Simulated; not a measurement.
# La2O6Mn2, r2SCAN +U: a self-consistent calculation at fixed positions

Program: an electronic-structure code (development build), plane waves with its own PAW datasets. The cell is strained, with displaced atoms. It was generated, and needn't be a real material.

## Input

Lengths are in Å, energies in eV and positions fractional. Keys for the starting density, mixing and convergence are left out.

```yaml
crystal:
  lattice:
    - [2.740802, 1.550876, 4.413761]
    - [-2.788811, 1.679479, 4.397471]
    - [0.087368, -3.200933, 4.39507]
  atoms:
    - { symbol: La, position: [0.248811, 0.254402, 0.242816] }
    - { symbol: La, position: [0.755908, 0.746863, 0.755074] }
    - { symbol: O, position: [0.702628, 0.799278, 0.251794] }
    - { symbol: O, position: [0.259743, 0.711204, 0.783318] }
    - { symbol: O, position: [0.799894, 0.254413, 0.69103] }
    - { symbol: O, position: [0.292134, 0.207773, 0.756581] }
    - { symbol: O, position: [0.734013, 0.301944, 0.218036] }
    - { symbol: O, position: [0.205894, 0.754004, 0.292985] }
    - { symbol: Mn, position: [0.002721, 0.996607, 0.001097], spin: 4.5 }
    - { symbol: Mn, position: [0.502791, 0.496022, 0.502763], spin: 4.5 }
kpoints:
  mp_grid: { grid: [4, 4, 4], shift: [0.5, 0.5, 0.5] }
magnetization:
  spin_polarized: true
scf:
  occupations: { method: gaussian, width: 0.0256 }
hamiltonian:
  pseudopotentials: { kind: paw }
  xc: r2scan
  hubbard:
    projectors: all-electron-ortho-atomic
    sites: [{ species: Mn, l: d, u_eff: 1.42 }]
basis:
  ecutwfc: 500
```

## Result

- Free energy: -23761.6553 eV per cell, -2376.1655 eV per atom (its zero depends on the PAW datasets)
- Energy extrapolated to zero smearing: -23761.6551 eV per cell
- Valence electrons: 88
- k-points at the start of the run: 32
- Spin: collinear
- Total spin moment of the cell: about 8.0 μB

Electrons near each atom are the smooth valence density's integral over a sphere (radii in Å: La 1.40, O 0.95, Mn 1.40). The spheres may overlap, only waves up to 11 Å⁻¹ are summed, and the values aren't ionic charges. The spin moments are the program's own, from other spheres that don't overlap.

| Atom | Electrons | Spin moment, μB |
|---|---|---|
| La 1 | 8.13 | 0.01 |
| La 2 | 8.11 | 0.01 |
| O 3 | 5.76 | 0.02 |
| O 4 | 5.79 | 0.02 |
| O 5 | 5.77 | 0.02 |
| O 6 | 5.77 | 0.01 |
| O 7 | 5.79 | 0.02 |
| O 8 | 5.76 | 0.02 |
| Mn 9 | 15.24 | 3.49 |
| Mn 10 | 15.60 | 3.19 |

Long-wave Fourier components of the smooth valence density, as the integral over the cell of the density times exp(-iG·r), in electrons:

| h k l | d, Å | Re | Im |
|---|---|---|---|
| 0 1 0 | 4.582 | -0.28 | 0.02 |
| 0 0 1 | 4.515 | -0.50 | -0.07 |
| 1 0 0 | 4.437 | -0.41 | -0.13 |
| 1 1 1 | 4.402 | -0.80 | 0.10 |
| 1 0 1 | 3.936 | 21.3 | -0.87 |
| 1 1 0 | 3.898 | 21.5 | -0.25 |
| 0 1 1 | 3.815 | 21.3 | 0.44 |
| 0 1 -1 | 2.832 | 18.0 | 0.94 |
| 1 -1 0 | 2.763 | 17.3 | -1.15 |
| 1 2 1 | 2.732 | 18.3 | 1.04 |
| 1 0 -1 | 2.720 | 16.2 | -1.28 |
| 1 1 2 | 2.716 | 18.1 | -1.09 |
| 2 1 1 | 2.711 | 18.0 | -0.45 |
| 1 -1 1 | 2.406 | 0.76 | -0.05 |

This state isn't known to be the ground state.
